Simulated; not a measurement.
# RhF4, PBE: a self-consistent calculation at fixed positions

Program: an electronic-structure code (development build), plane waves with its own PAW datasets. The cell is a crystal's, with a point defect. It was generated, and needn't be a real material.

## Input

Lengths are in Å, energies in eV and positions fractional. Keys for the starting density, mixing and convergence are left out.

```yaml
crystal:
  lattice:
    - [4.863736, 0.010092, -0.00435]
    - [0.010092, 4.864832, -0.010289]
    - [-0.002885, -0.006823, 3.220992]
  atoms:
    - { symbol: Rh, position: [0.49971, 0.497559, 0.494945] }
    - { symbol: F, position: [0.301416, 0.309437, 0.995708] }
    - { symbol: F, position: [0.190197, 0.806668, 0.514343] }
    - { symbol: F, position: [0.707304, 0.689899, 0.014351] }
    - { symbol: F, position: [0.799854, 0.204519, 0.501651] }
kpoints:
  mp_grid: { grid: [4, 4, 6], shift: [0.5, 0.5, 0.0] }
magnetization:
  spin_polarized: false
scf:
  occupations: { method: fermi_dirac }
  lower_state_search: "off"
hamiltonian:
  pseudopotentials: { kind: paw }
  xc: pbe
basis:
  ecutwfc: 420
```

## Result

- Free energy: -9631.1816 eV per cell, -1926.2363 eV per atom (its zero depends on the PAW datasets)
- Energy extrapolated to zero smearing: -9631.0793 eV per cell
- Valence electrons: 45
- k-points at the start of the run: 48
- Spin: not polarised

Electrons near each atom are the smooth valence density's integral over a sphere (radii in Å: Rh 1.40, F 0.96). The spheres may overlap, only waves up to 11 Å⁻¹ are summed, and the values aren't ionic charges.

| Atom | Electrons |
|---|---|
| Rh 1 | 15.87 |
| F 2 | 6.58 |
| F 3 | 6.50 |
| F 4 | 6.56 |
| F 5 | 6.53 |

Long-wave Fourier components of the smooth valence density, as the integral over the cell of the density times exp(-iG·r), in electrons:

| h k l | d, Å | Re | Im |
|---|---|---|---|
| 0 1 0 | 4.865 | -14.2 | -0.35 |
| 1 0 0 | 4.864 | -13.0 | 0.21 |
| 1 1 0 | 3.447 | 14.1 | 0.38 |
| 1 -1 0 | 3.432 | 13.7 | -1.10 |
| 0 0 1 | 3.221 | -11.0 | -0.15 |
| 0 1 -1 | 2.691 | 2.49 | -0.34 |
| 1 0 -1 | 2.688 | 2.26 | -0.60 |
| 1 0 1 | 2.683 | 4.13 | 0.51 |
| 0 1 1 | 2.680 | 2.82 | 0.84 |
| 0 2 0 | 2.432 | -5.75 | 0.77 |
| 2 0 0 | 2.432 | -6.40 | 0.00 |
| 1 1 -1 | 2.358 | -24.2 | -0.35 |
| 1 -1 1 | 2.351 | 8.19 | -0.59 |
| 1 1 1 | 2.348 | -24.8 | 0.52 |

This state isn't known to be the ground state.
